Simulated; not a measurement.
# AlNSc3, HSE06: a self-consistent calculation at fixed positions

Program: an electronic-structure code (development build), plane waves with its own PAW datasets. The cell is a known structure type with other elements put in, at an estimated volume. It was generated, and needn't be a real material.

## Input

Lengths are in Å, energies in eV and positions fractional. Keys for the starting density, mixing and convergence are left out.

```yaml
crystal:
  lattice:
    - [4.309417, 0.0, 0.0]
    - [0.0, 4.309417, 0.0]
    - [0.0, 0.0, 4.309417]
  atoms:
    - { symbol: Al, position: [0.0, 0.0, 0.0] }
    - { symbol: "N", position: [0.5, 0.5, 0.5] }
    - { symbol: Sc, position: [0.5, 0.5, 0.0] }
    - { symbol: Sc, position: [0.0, 0.5, 0.5] }
    - { symbol: Sc, position: [0.5, 0.0, 0.5] }
kpoints:
  mp_grid: { grid: [3, 3, 3], shift: [0, 0, 0] }
magnetization:
  spin_polarized: false
scf:
  occupations: { method: fermi_dirac }
hamiltonian:
  pseudopotentials: { kind: paw }
  xc: hse06
basis:
  ecutwfc: 420
```

## Result

The hybrid ran on the mesh above. Its free energy and density were then corrected to a 4×4×4 mesh, by adding the change that a PBE run showed between the two meshes.

- Free energy: -7335.2246 eV per cell, -1467.0449 eV per atom (its zero depends on the PAW datasets)
- Valence electrons: 41
- k-points at the start of the run: 4
- Spin: not polarised

Electrons near each atom are the smooth valence density's integral over a sphere (radii in Å: Al 1.40, N 1.02, Sc 1.40). The spheres may overlap, only waves up to 11 Å⁻¹ are summed, and the values aren't ionic charges.

| Atom | Electrons |
|---|---|
| Al 1 | 2.18 |
| N 2 | 5.08 |
| Sc 3 | 9.82 |
| Sc 4 | 9.82 |
| Sc 5 | 9.82 |

Long-wave Fourier components of the smooth valence density, as its integral over the cell times exp(-iG·r), in electrons:

| h k l | d, Å | Re | Im |
|---|---|---|---|
| 0 0 1 | 4.309 | -10.8 | 0.00 |
| 0 1 0 | 4.309 | -10.8 | 0.00 |
| 1 0 0 | 4.309 | -10.8 | 0.00 |
| 0 1 1 | 3.047 | -2.28 | 0.00 |
| 0 1 -1 | 3.047 | -2.28 | 0.00 |
| 1 0 1 | 3.047 | -2.28 | 0.00 |
| 1 0 -1 | 3.047 | -2.28 | 0.00 |
| 1 1 0 | 3.047 | -2.28 | 0.00 |
| 1 -1 0 | 3.047 | -2.28 | 0.00 |
| 1 1 1 | 2.488 | 13.0 | 0.00 |
| 1 1 -1 | 2.488 | 13.0 | 0.00 |
| 1 -1 1 | 2.488 | 13.0 | 0.00 |
| 1 -1 -1 | 2.488 | 13.0 | 0.00 |
| 0 0 2 | 2.155 | 15.8 | 0.00 |

This state isn't known to be the ground state.
